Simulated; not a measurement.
# Re2S4, a composed functional: a self-consistent calculation at fixed positions

Program: an electronic-structure code (development build), plane waves with its own PAW datasets. The cell is a known structure type with other elements put in, at an estimated volume. It was generated, and needn't be a real material.

## Input

Lengths are in Å, energies in eV and positions fractional. Keys for the starting density, mixing and convergence are left out.

```yaml
crystal:
  lattice:
    - [4.500219, 0.0, 0.0]
    - [0.0, 5.493174, 0.0]
    - [0.0, 0.0, 3.425404]
  atoms:
    - { symbol: Re, position: [0.0, 0.0, 0.0] }
    - { symbol: Re, position: [0.5, 0.5, 0.5] }
    - { symbol: S, position: [0.1999, 0.37804, 0.0] }
    - { symbol: S, position: [0.8001, 0.62196, 0.0] }
    - { symbol: S, position: [0.6999, 0.12196, 0.5] }
    - { symbol: S, position: [0.3001, 0.87804, 0.5] }
kpoints:
  mp_grid: { grid: [4, 4, 5], shift: [0.0, 0.5, 0.5] }
magnetization:
  spin_polarized: false
scf:
  occupations: { method: fermi_dirac, width: 0.011 }
  lower_state_search: "off"
hamiltonian:
  pseudopotentials: { kind: paw }
  xc:
    exchange: { pbe: { weight: 1.0, kappa: 0.469, mu: 0.2684 } }
    correlation: pbe
basis:
  ecutwfc: 420
```

## Result

- Free energy: -25452.0399 eV per cell, -4242.0066 eV per atom (its zero depends on the PAW datasets)
- Energy extrapolated to zero smearing: -25452.0372 eV per cell
- Valence electrons: 54
- k-points at the start of the run: 18
- Spin: not polarised

Electrons near each atom are the smooth valence density's integral over a sphere (radii in Å: Re 1.40, S 1.32). The spheres may overlap, only waves up to 11 Å⁻¹ are summed, and the values aren't ionic charges.

| Atom | Electrons |
|---|---|
| Re 1 | 14.47 |
| Re 2 | 14.47 |
| S 3 | 5.97 |
| S 4 | 5.97 |
| S 5 | 5.97 |
| S 6 | 5.97 |

Long-wave Fourier components of the smooth valence density, as its integral over the cell times exp(-iG·r), in electrons:

| h k l | d, Å | Re | Im |
|---|---|---|---|
| 1 1 0 | 3.481 | 16.2 | 0.00 |
| 1 -1 0 | 3.481 | 16.2 | 0.00 |
| 0 1 1 | 2.907 | 9.02 | 0.00 |
| 0 1 -1 | 2.907 | 9.02 | 0.00 |
| 0 2 0 | 2.747 | 15.2 | 0.00 |
| 1 0 1 | 2.726 | 17.5 | 0.00 |
| 1 0 -1 | 2.726 | 17.5 | 0.00 |
| 1 1 1 | 2.442 | -4.44 | 0.00 |
| 1 1 -1 | 2.442 | -4.44 | 0.00 |
| 1 -1 1 | 2.442 | 4.44 | 0.00 |
| 1 -1 -1 | 2.442 | 4.44 | 0.00 |
| 1 2 0 | 2.344 | 5.70 | 0.00 |
| 1 -2 0 | 2.344 | -5.70 | 0.00 |
| 2 0 0 | 2.250 | 6.82 | 0.00 |

This state isn't known to be the ground state.
